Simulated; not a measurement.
# N2Nb2Cr2, a composed functional: a self-consistent calculation at fixed positions

Program: an electronic-structure code (development build), plane waves with its own PAW datasets. The cell matches entry 1528599 of the Crystallography Open Database, at 1.037 times its volume per atom.

## Input

Lengths are in Å, energies in eV and positions fractional. Keys for the starting density, mixing and convergence are left out.

```yaml
crystal:
  lattice:
    - [3.07376938, 0.0, 0.0]
    - [0.0, 3.07376938, 0.0]
    - [0.0, 0.0, 7.48048386]
  atoms:
    - { symbol: "N", position: [0.0, 0.5, 0.35] }
    - { symbol: "N", position: [0.5, 0.0, 0.65] }
    - { symbol: Nb, position: [0.0, 0.5, 0.669], spin: 1.0 }
    - { symbol: Nb, position: [0.5, 0.0, 0.331], spin: 1.0 }
    - { symbol: Cr, position: [0.0, 0.5, 0.088], spin: 3.0 }
    - { symbol: Cr, position: [0.5, 0.0, 0.912], spin: 3.0 }
kpoints:
  mp_grid: { grid: [6, 6, 3], shift: [0, 0, 0] }
magnetization:
  spin_polarized: true
scf:
  occupations: { method: fermi_dirac, width: 0.0173 }
hamiltonian:
  pseudopotentials: { kind: paw }
  xc:
    exchange: pbe
    correlation: pbe
    exx: [{ coeff: 0.399, omega: 1.113 }, { coeff: 0.108 }]
basis:
  ecutwfc: 420
```

## Result

- Free energy: -16635.4584 eV per cell, -2772.5764 eV per atom (its zero depends on the PAW datasets)
- Energy extrapolated to zero smearing: -16635.4583 eV per cell
- Valence electrons: 64
- k-points at the start of the run: 20
- Spin: collinear
- Total spin moment of the cell: about 0.0 μB

Electrons near each atom are the smooth valence density's integral over a sphere (radii in Å: N 1.02, Nb 1.40, Cr 1.40). The spheres may overlap, only waves up to 11 Å⁻¹ are summed, and the values aren't ionic charges. The spin moments are the program's own, from other spheres that don't overlap.

| Atom | Electrons | Spin moment, μB |
|---|---|---|
| N 1 | 5.12 | 0.03 |
| N 2 | 5.12 | -0.03 |
| Nb 3 | 11.59 | 0.33 |
| Nb 4 | 11.59 | -0.33 |
| Cr 5 | 13.78 | 2.09 |
| Cr 6 | 13.78 | -2.09 |

Long-wave Fourier components of the smooth valence density, as its integral over the cell times exp(-iG·r), in electrons:

| h k l | d, Å | Re | Im |
|---|---|---|---|
| 0 0 1 | 7.481 | 5.45 | 0.00 |
| 0 0 2 | 3.740 | -1.62 | 0.00 |
| 0 1 1 | 2.843 | 0.00 | 3.64 |
| 0 1 -1 | 2.843 | 0.00 | -3.64 |
| 1 0 1 | 2.843 | 0.00 | -3.64 |
| 1 0 -1 | 2.843 | 0.00 | 3.64 |
| 0 0 3 | 2.494 | 14.6 | 0.00 |
| 0 1 2 | 2.375 | 0.00 | 17.2 |
| 0 1 -2 | 2.375 | 0.00 | -17.2 |
| 1 0 2 | 2.375 | 0.00 | -17.2 |
| 1 0 -2 | 2.375 | 0.00 | 17.2 |
| 1 1 0 | 2.174 | -27.6 | 0.00 |
| 1 -1 0 | 2.174 | -27.6 | 0.00 |
| 1 1 1 | 2.087 | -5.15 | 0.00 |

This state isn't known to be the ground state.
